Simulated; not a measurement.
# Ru2In4, a composed functional: a self-consistent calculation at fixed positions

Program: an electronic-structure code (development build), plane waves with its own PAW datasets. The cell is a known structure type with other elements put in, at an estimated volume. It was generated, and needn't be a real material.

## Input

Lengths are in Å, energies in eV and positions fractional. Keys for the starting density, mixing and convergence are left out.

```yaml
crystal:
  lattice:
    - [0.0, 0.0, 5.486783]
    - [3.360844, -3.360844, 2.743391]
    - [3.360844, 3.360844, -2.743391]
  atoms:
    - { symbol: Ru, position: [0.25, 0.0, 0.0] }
    - { symbol: Ru, position: [0.75, 0.0, 0.0] }
    - { symbol: In, position: [0.659, 0.5, 0.818] }
    - { symbol: In, position: [0.159, 0.182, 0.5] }
    - { symbol: In, position: [0.341, 0.5, 0.182] }
    - { symbol: In, position: [0.841, 0.818, 0.5] }
kpoints:
  mp_grid: { grid: [4, 4, 4], shift: [0.0, 0.5, 0.5] }
magnetization:
  spin_polarized: false
scf:
  occupations: { method: fermi_dirac }
  lower_state_search: "off"
hamiltonian:
  pseudopotentials: { kind: paw }
  xc: { exchange: r2scan, correlation: pbe }
basis:
  ecutwfc: 500
```

## Result

- Free energy: -34226.0646 eV per cell, -5704.3441 eV per atom (its zero depends on the PAW datasets)
- Energy extrapolated to zero smearing: -34225.9775 eV per cell
- Valence electrons: 84
- k-points at the start of the run: 11
- Spin: not polarised

Electrons near each atom are the smooth valence density's integral over a sphere (radii in Å: Ru 1.40, In 1.40). The spheres may overlap, only waves up to 11 Å⁻¹ are summed, and the values aren't ionic charges.

| Atom | Electrons |
|---|---|
| Ru 1 | 15.07 |
| Ru 2 | 15.07 |
| In 3 | 11.46 |
| In 4 | 11.46 |
| In 5 | 11.46 |
| In 6 | 11.46 |

Long-wave Fourier components of the smooth valence density, as the integral over the cell of the density times exp(-iG·r), in electrons:

| h k l | d, Å | Re | Im |
|---|---|---|---|
| 0 0 1 | 4.753 | 14.1 | 0.00 |
| 0 1 0 | 4.753 | 14.1 | 0.00 |
| 0 1 1 | 3.361 | 7.58 | 0.00 |
| 0 1 -1 | 3.361 | 7.58 | 0.00 |
| 2 1 -1 | 2.743 | 10.1 | 0.00 |
| 1 0 1 | 2.636 | -20.4 | 0.00 |
| 1 -1 0 | 2.636 | 20.4 | 0.00 |
| 1 0 -2 | 2.636 | 20.4 | 0.00 |
| 1 1 1 | 2.636 | 20.4 | 0.00 |
| 1 1 -2 | 2.636 | -20.4 | 0.00 |
| 1 2 0 | 2.636 | -20.4 | 0.00 |
| 1 2 -1 | 2.636 | 20.4 | 0.00 |
| 1 -1 -1 | 2.636 | -20.4 | 0.00 |
| 0 0 2 | 2.377 | 18.7 | 0.00 |

This state isn't known to be the ground state.
